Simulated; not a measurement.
# F6FeNb, B3LYP: a self-consistent calculation at fixed positions

Program: an electronic-structure code (development build), plane waves with its own PAW datasets. The cell is strained, with displaced atoms. It was generated, and needn't be a real material.

## Input

Lengths are in Å, energies in eV and positions fractional. Keys for the starting density, mixing and convergence are left out.

```yaml
crystal:
  lattice:
    - [5.339769, -0.035484, 0.112484]
    - [-2.700615, 4.874997, 0.087462]
    - [-2.582782, 1.78043, 4.844158]
  atoms:
    - { symbol: F, position: [0.33814, 0.236264, 0.285834] }
    - { symbol: F, position: [0.745367, 0.824281, 0.253068] }
    - { symbol: F, position: [0.160924, 0.651897, 0.231986] }
    - { symbol: F, position: [0.682595, 0.777203, 0.748101] }
    - { symbol: F, position: [0.227994, 0.162757, 0.724974] }
    - { symbol: F, position: [0.820147, 0.330619, 0.747107] }
    - { symbol: Fe, position: [9.5e-05, 0.006094, 0.014554] }
    - { symbol: Nb, position: [0.48771, 0.498435, 0.505018] }
kpoints:
  mp_grid: { grid: [3, 3, 2], shift: [0, 0, 0] }
magnetization:
  spin_polarized: false
scf:
  occupations: { method: fermi_dirac }
hamiltonian:
  pseudopotentials: { kind: paw }
  xc: b3lyp
basis:
  ecutwfc: 420
```

## Result

The hybrid ran on the mesh above. Its free energy and density were then corrected to a 4×4×4 mesh, by adding the change that a BLYP run showed between the two meshes.

- Free energy: -13918.6721 eV per cell, -1739.8340 eV per atom (its zero depends on the PAW datasets)
- Valence electrons: 71
- k-points at the start of the run: 10
- Spin: not polarised

Electrons near each atom are the smooth valence density's integral over a sphere (radii in Å: F 0.96, Fe 1.40, Nb 1.40). The spheres may overlap, only waves up to 11 Å⁻¹ are summed, and the values aren't ionic charges.

| Atom | Electrons |
|---|---|
| F 1 | 6.73 |
| F 2 | 6.79 |
| F 3 | 6.75 |
| F 4 | 6.71 |
| F 5 | 6.78 |
| F 6 | 6.75 |
| Fe 7 | 15.44 |
| Nb 8 | 11.45 |

Long-wave Fourier components of the smooth valence density, as its integral over the cell times exp(-iG·r), in electrons:

| h k l | d, Å | Re | Im |
|---|---|---|---|
| 0 0 1 | 4.843 | 2.10 | -0.80 |
| 0 1 0 | 4.521 | 5.28 | -0.77 |
| 1 0 0 | 4.511 | 5.15 | 0.16 |
| 1 -1 -1 | 4.466 | 2.48 | 1.62 |
| 0 1 1 | 4.150 | 29.2 | 2.38 |
| 1 -1 0 | 3.963 | 29.7 | 1.24 |
| 1 0 -1 | 3.804 | 30.7 | 2.25 |
| 1 0 1 | 2.956 | 10.2 | 1.27 |
| 1 -1 -2 | 2.864 | 9.01 | 0.83 |
| 0 1 -1 | 2.828 | 8.54 | 1.91 |
| 1 -2 -1 | 2.784 | 5.28 | 1.88 |
| 1 1 0 | 2.748 | 3.33 | 0.66 |
| 2 -1 -1 | 2.668 | 3.20 | 1.97 |
| 0 1 2 | 2.561 | 5.44 | -2.29 |

This state isn't known to be the ground state.
